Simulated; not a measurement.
# CdIn2Se4, PBEsol: a self-consistent calculation at fixed positions

Program: an electronic-structure code (development build), plane waves with its own PAW datasets. The cell is a known structure type with other elements put in, then strained and with its atoms displaced. It was generated, and needn't be a real material.

## Input

Lengths are in Å, energies in eV and positions fractional. Keys for the starting density, mixing and convergence are left out.

```yaml
crystal:
  lattice:
    - [-0.137127, 5.941089, 0.057679]
    - [6.060929, -0.137127, -0.01545]
    - [2.97734, 2.844343, -5.754947]
  atoms:
    - { symbol: Cd, position: [0.018777, 0.006791, 0.98089] }
    - { symbol: In, position: [0.502601, 0.494859, 0.006093] }
    - { symbol: In, position: [0.748517, 0.239243, 0.514692] }
    - { symbol: Se, position: [0.378717, 0.393598, 0.726659] }
    - { symbol: Se, position: [0.616441, 0.113399, 0.25285] }
    - { symbol: Se, position: [0.898862, 0.868055, 0.731653] }
    - { symbol: Se, position: [0.116462, 0.637585, 0.258634] }
kpoints:
  mp_grid: { grid: [4, 4, 3], shift: [0.0, 0.5, 0.5] }
magnetization:
  spin_polarized: false
scf:
  occupations: { method: fermi_dirac, width: 0.0663 }
  lower_state_search: "off"
hamiltonian:
  pseudopotentials: { kind: paw }
  xc: pbesol
basis:
  ecutwfc: 420
```

## Result

- Free energy: -40935.1876 eV per cell, -5847.8839 eV per atom (its zero depends on the PAW datasets)
- Energy extrapolated to zero smearing: -40935.1876 eV per cell
- Valence electrons: 110
- k-points at the start of the run: 24
- Spin: not polarised

Electrons near each atom are the smooth valence density's integral over a sphere (radii in Å: Cd 1.40, In 1.40, Se 1.40). The spheres may overlap, only waves up to 11 Å⁻¹ are summed, and the values aren't ionic charges.

| Atom | Electrons |
|---|---|
| Cd 1 | 18.85 |
| In 2 | 11.47 |
| In 3 | 11.53 |
| Se 4 | 15.04 |
| Se 5 | 15.01 |
| Se 6 | 15.05 |
| Se 7 | 15.01 |

Long-wave Fourier components of the smooth valence density, as its integral over the cell times exp(-iG·r), in electrons:

| h k l | d, Å | Re | Im |
|---|---|---|---|
| 0 0 1 | 5.775 | 12.8 | 2.42 |
| 0 1 1 | 5.374 | 7.61 | 8.58 |
| 0 1 0 | 5.354 | 7.43 | -8.41 |
| 1 0 0 | 5.322 | 7.67 | 7.26 |
| 1 0 1 | 5.238 | 7.02 | -7.79 |
| 1 -1 0 | 4.339 | 15.8 | -3.92 |
| 1 1 1 | 4.146 | 15.7 | -0.54 |
| 1 -1 -1 | 3.499 | 29.3 | -49.7 |
| 1 -1 1 | 3.440 | 28.8 | 45.6 |
| 1 1 0 | 3.385 | 32.5 | 45.0 |
| 1 1 2 | 3.351 | 33.4 | -46.4 |
| 1 0 -1 | 3.259 | 5.36 | -11.7 |
| 0 1 2 | 3.256 | 3.92 | -6.95 |
| 0 1 -1 | 3.242 | 5.49 | 7.06 |

This state isn't known to be the ground state.
